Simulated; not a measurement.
# Cl4S4Hg6, r2SCAN: a self-consistent calculation at fixed positions

Program: an electronic-structure code (development build), plane waves with its own PAW datasets. The cell is strained, with displaced atoms. It was generated, and needn't be a real material.

## Input

Lengths are in Å, energies in eV and positions fractional. Keys for the starting density, mixing and convergence are left out.

```yaml
crystal:
  lattice:
    - [-4.443938, 4.446185, 4.442845]
    - [4.508092, -4.440159, 4.500972]
    - [4.547742, 4.543962, -4.436818]
  atoms:
    - { symbol: Cl, position: [0.034361, 0.033255, 0.036357] }
    - { symbol: Cl, position: [0.484024, 0.99467, 0.449505] }
    - { symbol: Cl, position: [0.458, 0.506188, 0.009084] }
    - { symbol: Cl, position: [0.041192, 0.46706, 0.537576] }
    - { symbol: S, position: [0.557473, 0.573447, 0.554707] }
    - { symbol: S, position: [0.471186, 0.982273, 0.971927] }
    - { symbol: S, position: [0.960061, 0.50486, 0.013383] }
    - { symbol: S, position: [0.99903, 0.981812, 0.489556] }
    - { symbol: Hg, position: [0.21708, 0.51982, 0.292555] }
    - { symbol: Hg, position: [0.758883, 0.98536, 0.210965] }
    - { symbol: Hg, position: [0.303499, 0.293844, 0.573795] }
    - { symbol: Hg, position: [0.202912, 0.742483, 0.970793] }
    - { symbol: Hg, position: [0.5879, 0.299161, 0.262022] }
    - { symbol: Hg, position: [0.95677, 0.206696, 0.772221] }
kpoints:
  mp_grid: { grid: [3, 3, 3], shift: [0.0, 0.5, 0.5] }
magnetization:
  spin_polarized: false
scf:
  occupations: { method: fermi_dirac }
  lower_state_search: "off"
hamiltonian:
  pseudopotentials: { kind: paw }
  xc: r2scan
basis:
  ecutwfc: 500
```

## Result

- Free energy: -90930.5936 eV per cell, -6495.0424 eV per atom (its zero depends on the PAW datasets)
- Energy extrapolated to zero smearing: -90930.5936 eV per cell
- Valence electrons: 172
- k-points at the start of the run: 14
- Spin: not polarised

Electrons near each atom are the smooth valence density's integral over a sphere (radii in Å: Cl 1.28, S 1.32, Hg 1.40). The spheres may overlap, only waves up to 11 Å⁻¹ are summed, and the values aren't ionic charges.

| Atom | Electrons |
|---|---|
| Cl 1 | 6.19 |
| Cl 2 | 6.18 |
| Cl 3 | 6.19 |
| Cl 4 | 6.23 |
| S 5 | 5.17 |
| S 6 | 5.51 |
| S 7 | 5.41 |
| S 8 | 5.33 |
| Hg 9 | 18.57 |
| Hg 10 | 18.64 |
| Hg 11 | 18.55 |
| Hg 12 | 18.71 |
| Hg 13 | 18.49 |
| Hg 14 | 18.50 |

Long-wave Fourier components of the smooth valence density, as the integral over the cell of the density times exp(-iG·r), in electrons:

| h k l | d, Å | Re | Im |
|---|---|---|---|
| 0 0 1 | 6.453 | 2.77 | -23.7 |
| 0 1 0 | 6.408 | -5.68 | -28.0 |
| 1 0 0 | 6.343 | 5.90 | -22.2 |
| 0 1 -1 | 6.336 | 4.79 | 26.6 |
| 1 0 -1 | 6.318 | -2.45 | -19.8 |
| 1 -1 0 | 6.306 | -6.26 | 31.6 |
| 1 -1 -1 | 4.527 | -22.5 | -12.2 |
| 1 -1 1 | 4.494 | -24.5 | 9.06 |
| 1 1 -1 | 4.472 | -18.0 | -0.36 |
| 0 1 1 | 3.731 | 16.3 | 26.9 |
| 1 0 1 | 3.709 | 22.4 | 24.8 |
| 1 1 0 | 3.694 | 17.0 | 33.9 |
| 1 0 -2 | 3.694 | -8.54 | -38.1 |
| 0 1 -2 | 3.689 | 7.96 | 33.3 |

This state isn't known to be the ground state.
